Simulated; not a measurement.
# Cu2Sc2O4, r2SCAN: a self-consistent calculation at fixed positions

Program: an electronic-structure code (development build), plane waves with its own PAW datasets. The cell matches entry 4000161 of the Crystallography Open Database, at 1.028 times its volume per atom.

## Input

Lengths are in Å, energies in eV and positions fractional. Keys for the starting density, mixing and convergence are left out.

```yaml
crystal:
  lattice:
    - [3.2464947, 0.0, 0.0]
    - [-1.62324735, 2.81154332, 0.0]
    - [0.0, 0.0, 11.50849224]
  atoms:
    - { symbol: Cu, position: [0.3333, 0.6667, 0.25] }
    - { symbol: Cu, position: [0.6666, 0.3333, 0.75] }
    - { symbol: Sc, position: [0.0, 0.0, 0.0] }
    - { symbol: Sc, position: [0.0, 0.0, 0.5] }
    - { symbol: O, position: [0.3333, 0.6667, 0.0895] }
    - { symbol: O, position: [0.6666, 0.3333, 0.5895] }
    - { symbol: O, position: [0.3333, 0.6667, 0.4105] }
    - { symbol: O, position: [0.6667, 0.3334, 0.9105] }
kpoints:
  mp_grid: { grid: [6, 6, 2], shift: [0.0, 0.0, 0.0] }
magnetization:
  spin_polarized: true
scf:
  occupations: { method: fermi_dirac }
hamiltonian:
  pseudopotentials: { kind: paw }
  xc: r2scan
basis:
  ecutwfc: 500
```

## Result

- Free energy: -19828.3072 eV per cell, -2478.5384 eV per atom (its zero depends on the PAW datasets)
- Energy extrapolated to zero smearing: -19828.3072 eV per cell
- Valence electrons: 84
- k-points at the start of the run: 40
- Spin: collinear, with every site's spin moment under 0.01 μB

Electrons near each atom are the smooth valence density's integral over a sphere (radii in Å: Cu 1.40, Sc 1.40, O 0.95). The spheres may overlap, only waves up to 11 Å⁻¹ are summed, and the values aren't ionic charges.

| Atom | Electrons |
|---|---|
| Cu 1 | 18.90 |
| Cu 2 | 18.90 |
| Sc 3 | 9.82 |
| Sc 4 | 9.82 |
| O 5 | 5.79 |
| O 6 | 5.79 |
| O 7 | 5.79 |
| O 8 | 5.79 |

Long-wave Fourier components of the smooth valence density, as its integral over the cell times exp(-iG·r), in electrons:

| h k l | d, Å | Re | Im |
|---|---|---|---|
| 0 0 2 | 5.754 | -7.14 | 0.00 |
| 0 0 4 | 2.877 | 29.8 | 0.00 |
| 1 0 0 | 2.812 | -11.0 | -0.01 |
| 1 -1 0 | 2.812 | -11.0 | -0.01 |
| 0 1 0 | 2.812 | -11.0 | 0.00 |
| 1 0 1 | 2.731 | -31.9 | -0.01 |
| 1 0 -1 | 2.731 | 31.9 | 0.01 |
| 1 -1 1 | 2.731 | 31.9 | 0.01 |
| 1 -1 -1 | 2.731 | -31.9 | -0.01 |
| 0 1 1 | 2.731 | 31.9 | 0.00 |
| 0 1 -1 | 2.731 | -31.9 | 0.00 |
| 1 0 2 | 2.526 | 20.6 | 0.01 |
| 1 0 -2 | 2.526 | 20.6 | 0.00 |
| 1 -1 2 | 2.526 | 20.6 | 0.00 |

This state isn't known to be the ground state.
